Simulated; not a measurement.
# Ir3Mn12N4, r2SCAN: a self-consistent calculation at fixed positions

Program: an electronic-structure code (development build), plane waves with its own PAW datasets. The cell is a crystal's, with a point defect. It was generated, and needn't be a real material.

## Input

Lengths are in Å, energies in eV and positions fractional. Keys for the starting density, mixing and convergence are left out.

```yaml
crystal:
  lattice:
    - [3.861485, -0.00876, -3.878836]
    - [0.220855, 7.783331, 0.238375]
    - [3.909062, 0.229615, 3.926414]
  atoms:
    - { symbol: Ir, position: [0.003109, 0.015263, 0.994889] }
    - { symbol: Ir, position: [0.48993, 0.994729, 0.506117] }
    - { symbol: Ir, position: [0.508274, 0.50313, 0.495916] }
    - { symbol: Mn, position: [0.259792, 0.241066, 0.749934] }
    - { symbol: Mn, position: [0.264277, 0.734532, 0.768097] }
    - { symbol: Mn, position: [0.759007, 0.253918, 0.25049] }
    - { symbol: Mn, position: [0.759067, 0.74523, 0.242992] }
    - { symbol: Mn, position: [0.008218, 0.989828, 0.483089] }
    - { symbol: Mn, position: [0.011923, 0.488561, 0.480075] }
    - { symbol: Mn, position: [0.475959, 0.001747, 0.970049] }
    - { symbol: Mn, position: [0.478393, 0.485173, 0.011004] }
    - { symbol: Mn, position: [0.263158, 0.249993, 0.254466] }
    - { symbol: Mn, position: [0.233426, 0.741075, 0.289133] }
    - { symbol: Mn, position: [0.735262, 0.247187, 0.747807] }
    - { symbol: Mn, position: [0.741542, 0.758348, 0.750368] }
    - { symbol: "N", position: [0.011617, 0.244284, 0.471903] }
    - { symbol: "N", position: [0.017604, 0.734257, 0.499327] }
    - { symbol: "N", position: [0.516059, 0.239446, 0.003064] }
    - { symbol: "N", position: [0.508242, 0.750979, 0.976989] }
kpoints:
  mp_grid: { grid: [4, 3, 3], shift: [0.5, 0.0, 0.0] }
magnetization:
  spin_polarized: false
scf:
  occupations: { method: fermi_dirac }
  lower_state_search: "off"
hamiltonian:
  pseudopotentials: { kind: paw }
  xc: r2scan
total_charge: 1
basis:
  ecutwfc: 500
```

## Result

- Free energy: -84240.9012 eV per cell, -4433.7316 eV per atom (its zero depends on the PAW datasets)
- Energy extrapolated to zero smearing: -84240.4096 eV per cell
- Valence electrons: 250
- k-points at the start of the run: 18
- Spin: not polarised

Electrons near each atom are the smooth valence density's integral over a sphere (radii in Å: Ir 1.40, Mn 1.40, N 1.02). The spheres may overlap, only waves up to 11 Å⁻¹ are summed, and the values aren't ionic charges.

| Atom | Electrons |
|---|---|
| Ir 1 | 15.87 |
| Ir 2 | 15.88 |
| Ir 3 | 15.90 |
| Mn 4 | 14.91 |
| Mn 5 | 15.15 |
| Mn 6 | 15.10 |
| Mn 7 | 14.75 |
| Mn 8 | 14.90 |
| Mn 9 | 15.00 |
| Mn 10 | 15.14 |
| Mn 11 | 14.78 |
| Mn 12 | 15.15 |
| Mn 13 | 15.39 |
| Mn 14 | 14.91 |
| Mn 15 | 15.02 |
| N 16 | 5.20 |
| N 17 | 5.32 |
| N 18 | 5.25 |
| N 19 | 5.22 |

Long-wave Fourier components of the smooth valence density, as its integral over the cell times exp(-iG·r), in electrons:

| h k l | d, Å | Re | Im |
|---|---|---|---|
| 0 1 0 | 7.763 | 14.4 | -2.35 |
| 0 0 1 | 5.526 | -16.1 | -0.79 |
| 1 0 0 | 5.473 | -16.2 | -5.98 |
| 0 1 1 | 4.690 | 12.1 | 2.76 |
| 1 -1 0 | 4.479 | 12.5 | -1.88 |
| 1 1 0 | 4.467 | 12.4 | 1.44 |
| 0 1 -1 | 4.335 | 15.0 | -10.1 |
| 1 0 -1 | 3.897 | -26.1 | 11.8 |
| 0 2 0 | 3.882 | -26.2 | -2.58 |
| 1 0 1 | 3.880 | -25.3 | -8.69 |
| 1 -1 -1 | 3.571 | 16.3 | 3.52 |
| 1 1 1 | 3.552 | 10.7 | -1.76 |
| 1 1 -1 | 3.401 | 7.82 | 3.62 |
| 1 -1 1 | 3.396 | 10.3 | -2.87 |

This state isn't known to be the ground state.
